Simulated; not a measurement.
# Se2Pt, r2SCAN0: a self-consistent calculation at fixed positions

Program: an electronic-structure code (development build), plane waves with its own PAW datasets. The cell is strained, with displaced atoms. It was generated, and needn't be a real material.

## Input

Lengths are in Å, energies in eV and positions fractional. Keys for the starting density, mixing and convergence are left out.

```yaml
crystal:
  lattice:
    - [3.779437, -0.013705, -0.006814]
    - [-1.901587, 3.21553, 0.001785]
    - [-0.009196, -0.002528, 5.099201]
  atoms:
    - { symbol: Se, position: [0.345629, 0.67526, 0.243436] }
    - { symbol: Se, position: [0.632885, 0.342127, 0.755748] }
    - { symbol: Pt, position: [0.986233, 0.992048, 0.000932] }
kpoints:
  mp_grid: { grid: [4, 4, 2], shift: [0, 0, 0] }
magnetization:
  spin_polarized: false
scf:
  occupations: { method: fermi_dirac }
hamiltonian:
  pseudopotentials: { kind: paw }
  xc: r2scan0
basis:
  ecutwfc: 500
```

## Result

The hybrid ran on the mesh above. Its free energy and density were then corrected to a 6×6×4 mesh, by adding the change that an r2SCAN run showed between the two meshes.

- Free energy: -23489.3022 eV per cell, -7829.7674 eV per atom (its zero depends on the PAW datasets)
- Valence electrons: 50
- k-points at the start of the run: 20
- Spin: not polarised

Electrons near each atom are the smooth valence density's integral over a sphere (radii in Å: Se 1.40, Pt 1.40). The spheres may overlap, only waves up to 11 Å⁻¹ are summed, and the values aren't ionic charges.

| Atom | Electrons |
|---|---|
| Se 1 | 15.14 |
| Se 2 | 15.15 |
| Pt 3 | 17.24 |

Long-wave Fourier components of the smooth valence density, as its integral over the cell times exp(-iG·r), in electrons:

| h k l | d, Å | Re | Im |
|---|---|---|---|
| 0 0 1 | 5.099 | 15.9 | -0.08 |
| 1 -1 0 | 3.267 | 3.26 | -0.60 |
| 1 0 0 | 3.246 | -2.51 | 0.05 |
| 0 1 0 | 3.209 | 0.17 | 1.19 |
| 1 -1 -1 | 2.754 | -9.24 | -1.89 |
| 1 -1 1 | 2.748 | 28.5 | 2.62 |
| 1 0 -1 | 2.743 | 25.4 | 1.93 |
| 1 0 1 | 2.734 | -6.61 | -0.36 |
| 0 1 -1 | 2.717 | -8.15 | 1.58 |
| 0 1 1 | 2.715 | 26.9 | -0.45 |
| 0 0 2 | 2.550 | -10.1 | -0.20 |
| 1 -1 -2 | 2.013 | 11.0 | 0.85 |
| 1 0 -2 | 2.009 | 16.8 | 1.29 |
| 1 -1 2 | 2.007 | 13.1 | 0.99 |

This state isn't known to be the ground state.
